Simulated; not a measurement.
# SeCu, a composed functional: a self-consistent calculation at fixed positions

Program: an electronic-structure code (development build), plane waves with its own PAW datasets. The cell is a crystal's, with a point defect. It was generated, and needn't be a real material.

## Input

Lengths are in Å, energies in eV and positions fractional. Keys for the starting density, mixing and convergence are left out.

```yaml
crystal:
  lattice:
    - [0.029597, 2.678479, 2.716251]
    - [2.717065, 0.019508, 2.72634]
    - [2.728997, 2.7005, 0.007576]
  atoms:
    - { symbol: Se, position: [0.509654, 0.510301, 0.498058] }
    - { symbol: Cu, position: [0.001253, 0.981719, 0.999412], spin: 1.0 }
kpoints:
  mp_grid: { grid: [4, 4, 4], shift: [0, 0, 0] }
magnetization:
  spin_polarized: true
scf:
  occupations: { method: fermi_dirac }
hamiltonian:
  pseudopotentials: { kind: paw }
  xc:
    exchange: pbe
    correlation: pbe
    exx: { coeff: 0.259, omega: 0.173 }
basis:
  ecutwfc: 420
```

## Result

The hybrid ran on the mesh above. Its free energy and density were then corrected to a 6×6×6 mesh, by adding the change that a PBE run showed between the two meshes.

- Free energy: -12094.5988 eV per cell, -6047.2994 eV per atom (its zero depends on the PAW datasets)
- Valence electrons: 35
- k-points at the start of the run: 36
- Spin: collinear, with every site's spin moment under 0.01 μB

Electrons near each atom are the smooth valence density's integral over a sphere (radii in Å: Se 1.40, Cu 1.40). The spheres may overlap, only waves up to 11 Å⁻¹ are summed, and the values aren't ionic charges.

| Atom | Electrons |
|---|---|
| Se 1 | 14.92 |
| Cu 2 | 18.27 |

Long-wave Fourier components of the smooth valence density, as the integral over the cell of the density times exp(-iG·r), in electrons:

| h k l | d, Å | Re | Im |
|---|---|---|---|
| 1 1 1 | 3.141 | 3.69 | 2.92 |
| 0 0 1 | 3.130 | 3.71 | -0.08 |
| 0 1 0 | 3.111 | 3.64 | 2.43 |
| 1 0 0 | 3.096 | 3.72 | 0.56 |
| 1 1 0 | 2.717 | 23.8 | 0.24 |
| 0 1 1 | 2.708 | 23.8 | 1.13 |
| 1 0 1 | 2.679 | 23.8 | -0.54 |
| 1 2 1 | 1.924 | 18.2 | 1.18 |
| 1 1 2 | 1.919 | 18.4 | 0.52 |
| 1 0 -1 | 1.912 | 18.5 | -0.67 |
| 0 1 -1 | 1.909 | 18.4 | 0.66 |
| 2 1 1 | 1.907 | 18.3 | -0.14 |
| 1 -1 0 | 1.890 | 18.2 | -1.31 |
| 1 2 2 | 1.642 | 3.20 | 3.23 |

This state isn't known to be the ground state.
